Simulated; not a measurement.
# Si4La4, LDA: a self-consistent calculation at fixed positions

Program: an electronic-structure code (development build), plane waves with its own PAW datasets. The cell is a known structure type with other elements put in, at an estimated volume. It was generated, and needn't be a real material.

## Input

Lengths are in Å, energies in eV and positions fractional. Keys for the starting density, mixing and convergence are left out.

```yaml
crystal:
  lattice:
    - [4.484224, 0.0, 0.0]
    - [2.242112, -6.770106, 0.0]
    - [0.0, 0.0, -6.634369]
  atoms:
    - { symbol: Si, position: [0.40206, 0.19588, 0.44428] }
    - { symbol: Si, position: [0.59794, 0.80412, 0.94428] }
    - { symbol: Si, position: [0.59794, 0.80412, 0.55572] }
    - { symbol: Si, position: [0.40206, 0.19588, 0.05572] }
    - { symbol: La, position: [0.04827, 0.90346, 0.25] }
    - { symbol: La, position: [0.95173, 0.09654, 0.75] }
    - { symbol: La, position: [0.22565, 0.5487, 0.75] }
    - { symbol: La, position: [0.77435, 0.4513, 0.25] }
kpoints:
  mp_grid: { grid: [4, 3, 3], shift: [0.0, 0.0, 0.0] }
magnetization:
  spin_polarized: false
scf:
  occupations: { method: fermi_dirac, width: 0.0322 }
  lower_state_search: "off"
hamiltonian:
  pseudopotentials: { kind: paw }
  xc: lda
basis:
  ecutwfc: 420
```

## Result

- Free energy: -26745.1454 eV per cell, -3343.1432 eV per atom (its zero depends on the PAW datasets)
- Energy extrapolated to zero smearing: -26745.1311 eV per cell
- Valence electrons: 60
- k-points at the start of the run: 14
- Spin: not polarised

Electrons near each atom are the smooth valence density's integral over a sphere (radii in Å: Si 1.40, La 1.40). The spheres may overlap, only waves up to 11 Å⁻¹ are summed, and the values aren't ionic charges.

| Atom | Electrons |
|---|---|
| Si 1 | 3.30 |
| Si 2 | 3.30 |
| Si 3 | 3.30 |
| Si 4 | 3.30 |
| La 5 | 8.29 |
| La 6 | 8.29 |
| La 7 | 8.26 |
| La 8 | 8.26 |

Long-wave Fourier components of the smooth valence density, as its integral over the cell times exp(-iG·r), in electrons:

| h k l | d, Å | Re | Im |
|---|---|---|---|
| 0 1 0 | 6.770 | 1.93 | 0.00 |
| 0 1 1 | 4.739 | 0.53 | 0.00 |
| 0 1 -1 | 4.739 | -0.53 | 0.00 |
| 1 0 0 | 4.257 | 7.03 | 0.00 |
| 1 1 0 | 4.257 | 7.03 | 0.00 |
| 1 0 1 | 3.583 | 5.97 | 0.00 |
| 1 0 -1 | 3.583 | -5.97 | 0.00 |
| 1 1 1 | 3.583 | -5.97 | 0.00 |
| 1 1 -1 | 3.583 | 5.97 | 0.00 |
| 0 2 0 | 3.385 | 6.44 | 0.00 |
| 0 0 2 | 3.317 | -14.1 | 0.00 |
| 1 2 0 | 3.181 | 3.05 | 0.00 |
| 1 -1 0 | 3.181 | 3.05 | 0.00 |
| 0 2 1 | 3.015 | 11.4 | 0.00 |

This state isn't known to be the ground state.
